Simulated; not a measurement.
# La2Ge4Si2Li, PBE: a self-consistent calculation at fixed positions

Program: an electronic-structure code (development build), plane waves with its own PAW datasets. The cell is strained, with displaced atoms. It was generated, and needn't be a real material.

## Input

Lengths are in Å, energies in eV and positions fractional. Keys for the starting density, mixing and convergence are left out.

```yaml
crystal:
  lattice:
    - [4.30707, -0.194191, -0.129397]
    - [2.646891, -10.552465, -0.086082]
    - [0.136394, -0.008872, -4.468556]
  atoms:
    - { symbol: La, position: [0.166025, 0.676118, 0.005483] }
    - { symbol: La, position: [0.75762, 0.321415, 0.019427] }
    - { symbol: Ge, position: [0.124858, 0.87008, 0.55844] }
    - { symbol: Ge, position: [0.960469, 0.117988, 0.432548] }
    - { symbol: Ge, position: [0.450114, 0.112476, 0.98779] }
    - { symbol: Ge, position: [0.534396, 0.906644, 0.986835] }
    - { symbol: Si, position: [0.251892, 0.426388, 0.485069] }
    - { symbol: Si, position: [0.710752, 0.58192, 0.52751] }
    - { symbol: Li, position: [0.00099, 0.006491, 0.992347] }
kpoints:
  mp_grid: { grid: [4, 2, 4], shift: [0.5, 0.0, 0.5] }
magnetization:
  spin_polarized: false
scf:
  occupations: { method: fermi_dirac }
  lower_state_search: "off"
hamiltonian:
  pseudopotentials: { kind: paw }
  xc: pbe
basis:
  ecutwfc: 420
```

## Result

- Free energy: -31157.8600 eV per cell, -3461.9844 eV per atom (its zero depends on the PAW datasets)
- Energy extrapolated to zero smearing: -31157.8104 eV per cell
- Valence electrons: 89
- k-points at the start of the run: 16
- Spin: not polarised

Electrons near each atom are the smooth valence density's integral over a sphere (radii in Å: La 1.40, Ge 1.40, Si 1.40, Li 1.40). The spheres may overlap, only waves up to 11 Å⁻¹ are summed, and the values aren't ionic charges.

| Atom | Electrons |
|---|---|
| La 1 | 8.23 |
| La 2 | 8.27 |
| Ge 3 | 12.87 |
| Ge 4 | 12.86 |
| Ge 5 | 13.19 |
| Ge 6 | 13.15 |
| Si 7 | 3.11 |
| Si 8 | 3.10 |
| Li 9 | 3.64 |

Long-wave Fourier components of the smooth valence density, as its integral over the cell times exp(-iG·r), in electrons:

| h k l | d, Å | Re | Im |
|---|---|---|---|
| 0 1 0 | 10.422 | 28.3 | -0.60 |
| 0 2 0 | 5.211 | 3.03 | -1.28 |
| 0 0 1 | 4.462 | 12.9 | 0.48 |
| 1 1 0 | 4.278 | 10.1 | -2.69 |
| 1 0 0 | 4.125 | 2.21 | -5.45 |
| 0 1 -1 | 4.102 | 10.4 | -3.17 |
| 0 1 1 | 4.102 | -3.15 | -0.81 |
| 1 2 0 | 3.808 | -5.57 | -3.97 |
| 1 -1 0 | 3.507 | -13.1 | -5.07 |
| 0 3 0 | 3.474 | -10.4 | -0.24 |
| 0 2 -1 | 3.390 | 7.18 | -1.60 |
| 0 2 1 | 3.389 | -7.33 | -0.69 |
| 1 1 1 | 3.185 | -28.6 | 3.80 |
| 1 3 0 | 3.136 | -2.64 | 0.28 |

This state isn't known to be the ground state.
